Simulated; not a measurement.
# WBr3, a composed functional: a self-consistent calculation at fixed positions

Program: an electronic-structure code (development build), plane waves with its own PAW datasets. The system is an isolated atom, molecule or cluster in a periodic box.

## Input

Lengths are in Å, energies in eV and positions fractional. Keys for the starting density, mixing and convergence are left out.

```yaml
crystal:
  lattice:
    - [12.292434, 0.0, 0.0]
    - [0.0, 15.46813, 0.0]
    - [0.0, 0.0, 14.872057]
  atoms:
    - { symbol: W, position: [0.442161199, 0.493947176, 0.445143114] }
    - { symbol: Br, position: [0.557838801, 0.351382975, 0.368770191] }
    - { symbol: Br, position: [0.526972787, 0.648617025, 0.365466435] }
    - { symbol: Br, position: [0.487845795, 0.497052602, 0.634533565] }
kpoints:
  mp_grid: { grid: [1, 1, 1], shift: [0.0, 0.0, 0.0] }
magnetization:
  spin_polarized: false
scf:
  occupations: { method: gaussian, width: 0.0466 }
  lower_state_search: "off"
hamiltonian:
  pseudopotentials: { kind: paw }
  xc: { exchange: r2scan, correlation: pbesol }
basis:
  ecutwfc: 500
```

## Result

- Free energy: -18801.2627 eV per cell, -4700.3157 eV per atom (its zero depends on the PAW datasets)
- Energy extrapolated to zero smearing: -18801.2496 eV per cell
- Valence electrons: 35
- k-points at the start of the run: 1
- Spin: not polarised

Electrons near each atom are the smooth valence density's integral over a sphere (radii in Å: W 1.40, Br 1.40). The spheres may overlap, only waves up to 11 Å⁻¹ are summed, and the values aren't ionic charges.

| Atom | Electrons |
|---|---|
| W 1 | 11.62 |
| Br 2 | 5.94 |
| Br 3 | 5.94 |
| Br 4 | 5.94 |

Long-wave Fourier components of the smooth valence density, as its integral over the cell times exp(-iG·r), in electrons:

| h k l | d, Å | Re | Im |
|---|---|---|---|
| 0 1 0 | 15.468 | -28.3 | -0.63 |
| 0 0 1 | 14.872 | -26.2 | -9.48 |
| 1 0 0 | 12.292 | -31.8 | -1.53 |
| 0 1 1 | 10.721 | 21.8 | 5.86 |
| 0 1 -1 | 10.721 | 21.8 | -4.60 |
| 1 1 0 | 9.624 | 26.6 | 3.15 |
| 1 -1 0 | 9.624 | 25.0 | 2.55 |
| 1 0 1 | 9.475 | 25.2 | 10.5 |
| 1 0 -1 | 9.475 | 22.4 | -6.22 |
| 1 1 1 | 8.080 | -20.8 | -8.53 |
| 1 1 -1 | 8.080 | -19.7 | 1.76 |
| 1 -1 1 | 8.080 | -19.5 | -6.51 |
| 1 -1 -1 | 8.080 | -19.1 | 1.30 |
| 0 2 0 | 7.734 | 14.7 | 1.16 |

This state isn't known to be the ground state.
